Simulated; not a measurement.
# NdBaFe2Cd5, r2SCAN: a self-consistent calculation at fixed positions

Program: an electronic-structure code (development build), plane waves with its own PAW datasets. The cell is a known structure type with other elements put in, at an estimated volume. It was generated, and needn't be a real material.

## Input

Lengths are in Å, energies in eV and positions fractional. Keys for the starting density, mixing and convergence are left out.

```yaml
crystal:
  lattice:
    - [4.723452, 0.0, 0.0]
    - [0.0, 4.708623, 0.0]
    - [0.0, 0.0, 9.100051]
  atoms:
    - { symbol: Nd, position: [0.0, 0.0, 0.5] }
    - { symbol: Ba, position: [0.0, 0.0, 0.0] }
    - { symbol: Fe, position: [0.5, 0.5, 0.25932] }
    - { symbol: Fe, position: [0.5, 0.5, 0.74068] }
    - { symbol: Cd, position: [0.5, 0.5, 0.0] }
    - { symbol: Cd, position: [0.5, 0.0, 0.30546] }
    - { symbol: Cd, position: [0.5, 0.0, 0.69454] }
    - { symbol: Cd, position: [0.0, 0.5, 0.30382] }
    - { symbol: Cd, position: [0.0, 0.5, 0.69618] }
kpoints:
  mp_grid: { grid: [4, 4, 2], shift: [0.0, 0.5, 0.5] }
magnetization:
  spin_polarized: false
scf:
  occupations: { method: gaussian, width: 0.0299 }
  lower_state_search: standard
hamiltonian:
  pseudopotentials: { kind: paw }
  xc: r2scan
basis:
  ecutwfc: 500
```

## Result

- Free energy: -63613.1102 eV per cell, -7068.1234 eV per atom (its zero depends on the PAW datasets)
- Energy extrapolated to zero smearing: -63613.1006 eV per cell
- Valence electrons: 156
- k-points at the start of the run: 16 (the crystal's symmetry wasn't imposed)
- Spin: not polarised

Electrons near each atom are the smooth valence density's integral over a sphere (radii in Å: Nd 1.40, Ba 1.40, Fe 1.40, Cd 1.40). The spheres may overlap, only waves up to 11 Å⁻¹ are summed, and the values aren't ionic charges.

| Atom | Electrons |
|---|---|
| Nd 1 | 11.64 |
| Ba 2 | 7.37 |
| Fe 3 | 16.01 |
| Fe 4 | 16.01 |
| Cd 5 | 19.07 |
| Cd 6 | 19.08 |
| Cd 7 | 19.08 |
| Cd 8 | 19.08 |
| Cd 9 | 19.08 |

Long-wave Fourier components of the smooth valence density, as its integral over the cell times exp(-iG·r), in electrons:

| h k l | d, Å | Re | Im |
|---|---|---|---|
| 0 0 1 | 9.100 | -12.4 | 0.00 |
| 1 0 0 | 4.723 | -28.7 | 0.00 |
| 0 1 0 | 4.709 | -28.7 | 0.00 |
| 0 0 2 | 4.550 | -46.5 | 0.00 |
| 1 0 1 | 4.192 | -17.9 | 0.00 |
| 1 0 -1 | 4.192 | -17.9 | 0.00 |
| 0 1 1 | 4.182 | -18.5 | 0.00 |
| 0 1 -1 | 4.182 | -18.5 | 0.00 |
| 1 1 0 | 3.335 | -7.38 | 0.00 |
| 1 -1 0 | 3.335 | -7.40 | 0.00 |
| 1 0 2 | 3.277 | 20.5 | 0.00 |
| 1 0 -2 | 3.277 | 20.5 | 0.00 |
| 0 1 2 | 3.272 | 21.2 | 0.00 |
| 0 1 -2 | 3.272 | 21.2 | 0.00 |

This state isn't known to be the ground state.
